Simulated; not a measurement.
# SmB6, PBE: a self-consistent calculation at fixed positions

Program: an electronic-structure code (development build), plane waves with its own PAW datasets. The cell is strained, with displaced atoms. It was generated, and needn't be a real material.

## Input

Lengths are in Å, energies in eV and positions fractional. Keys for the starting density, mixing and convergence are left out.

```yaml
crystal:
  lattice:
    - [4.046904, 0.010901, -0.001917]
    - [0.010901, 4.061732, 0.001322]
    - [-0.001917, 0.001322, 4.083705]
  atoms:
    - { symbol: Sm, position: [0.509059, 0.53081, 0.497107] }
    - { symbol: B, position: [0.990285, 0.980717, 0.29336] }
    - { symbol: B, position: [0.965371, 0.031124, 0.702217] }
    - { symbol: B, position: [0.294421, 0.993127, 0.000171] }
    - { symbol: B, position: [0.725331, 0.944452, 0.99523] }
    - { symbol: B, position: [0.012564, 0.294032, 0.005727] }
    - { symbol: B, position: [0.015468, 0.682819, 0.974243] }
kpoints:
  mp_grid: { grid: [5, 5, 5], shift: [0.0, 0.5, 0.0] }
magnetization:
  spin_polarized: true
scf:
  occupations: { method: fermi_dirac }
hamiltonian:
  pseudopotentials: { kind: paw }
  xc: pbe
basis:
  ecutwfc: 420
```

## Result

- Free energy: -9182.2804 eV per cell, -1311.7543 eV per atom (its zero depends on the PAW datasets)
- Energy extrapolated to zero smearing: -9182.1774 eV per cell
- Valence electrons: 34
- k-points at the start of the run: 63
- Spin: collinear
- Total spin moment of the cell: about 5.7 μB

Electrons near each atom are the smooth valence density's integral over a sphere (radii in Å: Sm 1.40, B 1.15). The spheres may overlap, only waves up to 11 Å⁻¹ are summed, and the values aren't ionic charges. The spin moments are the program's own, from other spheres that don't overlap.

| Atom | Electrons | Spin moment, μB |
|---|---|---|
| Sm 1 | 13.76 | 5.50 |
| B 2 | 3.72 | 0.00 |
| B 3 | 3.75 | 0.00 |
| B 4 | 3.63 | 0.00 |
| B 5 | 3.93 | 0.00 |
| B 6 | 3.80 | 0.00 |
| B 7 | 3.84 | 0.00 |

Long-wave Fourier components of the smooth valence density, as the integral over the cell of the density times exp(-iG·r), in electrons:

| h k l | d, Å | Re | Im |
|---|---|---|---|
| 0 0 1 | 4.084 | -4.14 | 0.09 |
| 0 1 0 | 4.062 | -4.32 | 2.70 |
| 1 0 0 | 4.047 | -3.91 | 0.91 |
| 0 1 1 | 2.881 | 9.36 | -1.04 |
| 0 1 -1 | 2.879 | 8.99 | -1.20 |
| 1 0 -1 | 2.876 | 9.93 | -1.07 |
| 1 1 0 | 2.874 | 8.90 | -1.91 |
| 1 0 1 | 2.873 | 9.49 | -0.51 |
| 1 -1 0 | 2.859 | 9.70 | 1.88 |
| 1 1 -1 | 2.351 | -8.21 | 1.68 |
| 1 1 1 | 2.350 | -8.37 | 1.37 |
| 1 -1 -1 | 2.343 | -7.54 | -0.56 |
| 1 -1 1 | 2.341 | -8.07 | -1.07 |
| 0 0 2 | 2.042 | 6.74 | 0.38 |

This state isn't known to be the ground state. An open f shell has many self-consistent states, and a run often ends in a higher one.
